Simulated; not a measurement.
# O2CrLi, a composed functional: a self-consistent calculation at fixed positions

Program: an electronic-structure code (development build), plane waves with its own PAW datasets. The cell is a crystal's, with a point defect. It was generated, and needn't be a real material.

## Input

Lengths are in Å, energies in eV and positions fractional. Keys for the starting density, mixing and convergence are left out.

```yaml
crystal:
  lattice:
    - [2.964089, -0.021137, 0.00354]
    - [-1.50035, 2.574792, -0.030843]
    - [0.018073, -1.765144, 4.780351]
  atoms:
    - { symbol: O, position: [0.24858, 0.497617, 0.722716] }
    - { symbol: Cr, position: [0.731284, 0.516003, 0.277179] }
    - { symbol: Li, position: [0.977418, 0.989231, 0.007471] }
    - { symbol: O, position: [0.472616, 0.99565, 0.498594] }
kpoints:
  mp_grid: { grid: [7, 7, 4], shift: [0.5, 0.0, 0.0] }
magnetization:
  spin_polarized: true
scf:
  occupations: { method: fermi_dirac }
hamiltonian:
  pseudopotentials: { kind: paw }
  xc: { exchange: { b88: 0.5, slater: 0.5 }, correlation: pbe }
basis:
  ecutwfc: 420
```

## Result

- Free energy: -4651.8103 eV per cell, -1162.9526 eV per atom (its zero depends on the PAW datasets)
- Energy extrapolated to zero smearing: -4651.7634 eV per cell
- Valence electrons: 29
- k-points at the start of the run: 99
- Spin: collinear
- Total spin moment of the cell: about 2.7 μB

Electrons near each atom are the smooth valence density's integral over a sphere (radii in Å: O 0.95, Cr 1.40, Li 1.40). The spheres may overlap, only waves up to 11 Å⁻¹ are summed, and the values aren't ionic charges. The spin moments are the program's own, from other spheres that don't overlap.

| Atom | Electrons | Spin moment, μB |
|---|---|---|
| O 1 | 5.37 | -0.17 |
| Cr 2 | 13.71 | 2.26 |
| Li 3 | 3.78 | 0.06 |
| O 4 | 5.52 | -0.15 |

Long-wave Fourier components of the smooth valence density, as the integral over the cell of the density times exp(-iG·r), in electrons:

| h k l | d, Å | Re | Im |
|---|---|---|---|
| 0 0 1 | 4.760 | -5.76 | -6.32 |
| 1 -1 0 | 2.535 | -0.28 | -4.64 |
| 0 1 -1 | 2.533 | -0.96 | -4.31 |
| 1 0 0 | 2.506 | -2.97 | 3.95 |
| 1 -1 1 | 2.439 | -6.36 | -0.34 |
| 1 0 -1 | 2.409 | -5.99 | -0.80 |
| 0 1 0 | 2.395 | -6.23 | 1.00 |
| 0 0 2 | 2.380 | -5.70 | 1.46 |
| 0 1 -2 | 2.105 | 14.4 | 0.94 |
| 1 -1 -1 | 2.079 | 14.0 | 2.68 |
| 1 0 1 | 2.066 | 14.3 | 0.86 |
| 1 -1 2 | 1.928 | 0.40 | 3.26 |
| 1 0 -2 | 1.911 | 2.38 | -3.17 |
| 0 1 1 | 1.886 | 0.92 | 3.32 |

This state isn't known to be the ground state.
